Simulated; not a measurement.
# MoCl6K2, a composed functional: a self-consistent calculation at fixed positions

Program: an electronic-structure code (development build), plane waves with its own PAW datasets. The cell is strained, with displaced atoms. It was generated, and needn't be a real material.

## Input

Lengths are in Å, energies in eV and positions fractional. Keys for the starting density, mixing and convergence are left out.

```yaml
crystal:
  lattice:
    - [0.03997, 4.8488, 4.61152]
    - [4.966035, -0.055856, 4.707346]
    - [4.740769, 4.719361, 0.169409]
  atoms:
    - { symbol: Mo, position: [0.944204, 0.007741, 0.037548] }
    - { symbol: Cl, position: [0.809175, 0.259467, 0.220834] }
    - { symbol: Cl, position: [0.248126, 0.770311, 0.231135] }
    - { symbol: Cl, position: [0.233312, 0.801852, 0.701957] }
    - { symbol: Cl, position: [0.77904, 0.237177, 0.770563] }
    - { symbol: Cl, position: [0.230552, 0.238999, 0.748233] }
    - { symbol: Cl, position: [0.737232, 0.776172, 0.269749] }
    - { symbol: K, position: [0.279402, 0.272782, 0.244962] }
    - { symbol: K, position: [0.764401, 0.723245, 0.751286] }
kpoints:
  mp_grid: { grid: [2, 2, 2], shift: [0, 0, 0] }
magnetization:
  spin_polarized: false
scf:
  occupations: { method: fermi_dirac }
hamiltonian:
  pseudopotentials: { kind: paw }
  xc: { exchange: pbe, correlation: pbe, exx: { coeff: 0.251 } }
basis:
  ecutwfc: 420
```

## Result

The hybrid ran on the mesh above. Its free energy and density were then corrected to a 4×3×4 mesh, by adding the change that a PBE run showed between the two meshes.

- Free energy: -14527.2186 eV per cell, -1614.1354 eV per atom (its zero depends on the PAW datasets)
- Valence electrons: 74
- k-points at the start of the run: 8
- Spin: not polarised

Electrons near each atom are the smooth valence density's integral over a sphere (radii in Å: Mo 1.40, Cl 1.28, K 1.40). The spheres may overlap, only waves up to 11 Å⁻¹ are summed, and the values aren't ionic charges.

| Atom | Electrons |
|---|---|
| Mo 1 | 13.39 |
| Cl 2 | 6.39 |
| Cl 3 | 6.29 |
| Cl 4 | 6.24 |
| Cl 5 | 6.50 |
| Cl 6 | 6.34 |
| Cl 7 | 6.52 |
| K 8 | 7.82 |
| K 9 | 7.82 |

Long-wave Fourier components of the smooth valence density, as its integral over the cell times exp(-iG·r), in electrons:

| h k l | d, Å | Re | Im |
|---|---|---|---|
| 0 1 0 | 5.609 | 13.2 | -1.02 |
| 1 1 1 | 5.531 | 15.7 | 0.24 |
| 1 0 0 | 5.457 | 14.0 | 3.15 |
| 0 0 1 | 5.267 | 11.1 | -2.51 |
| 0 1 1 | 4.825 | 7.14 | -5.28 |
| 1 0 1 | 4.809 | 7.43 | 5.55 |
| 1 1 0 | 4.569 | 7.22 | -0.25 |
| 1 -1 0 | 3.475 | 11.2 | 2.93 |
| 1 2 1 | 3.416 | 11.4 | 0.69 |
| 1 1 2 | 3.341 | 11.2 | -3.29 |
| 2 1 1 | 3.341 | 9.73 | 0.04 |
| 0 1 -1 | 3.284 | 10.3 | -1.56 |
| 1 0 -1 | 3.227 | 10.3 | 4.09 |
| 0 2 1 | 2.969 | 11.1 | -2.49 |

This state isn't known to be the ground state.
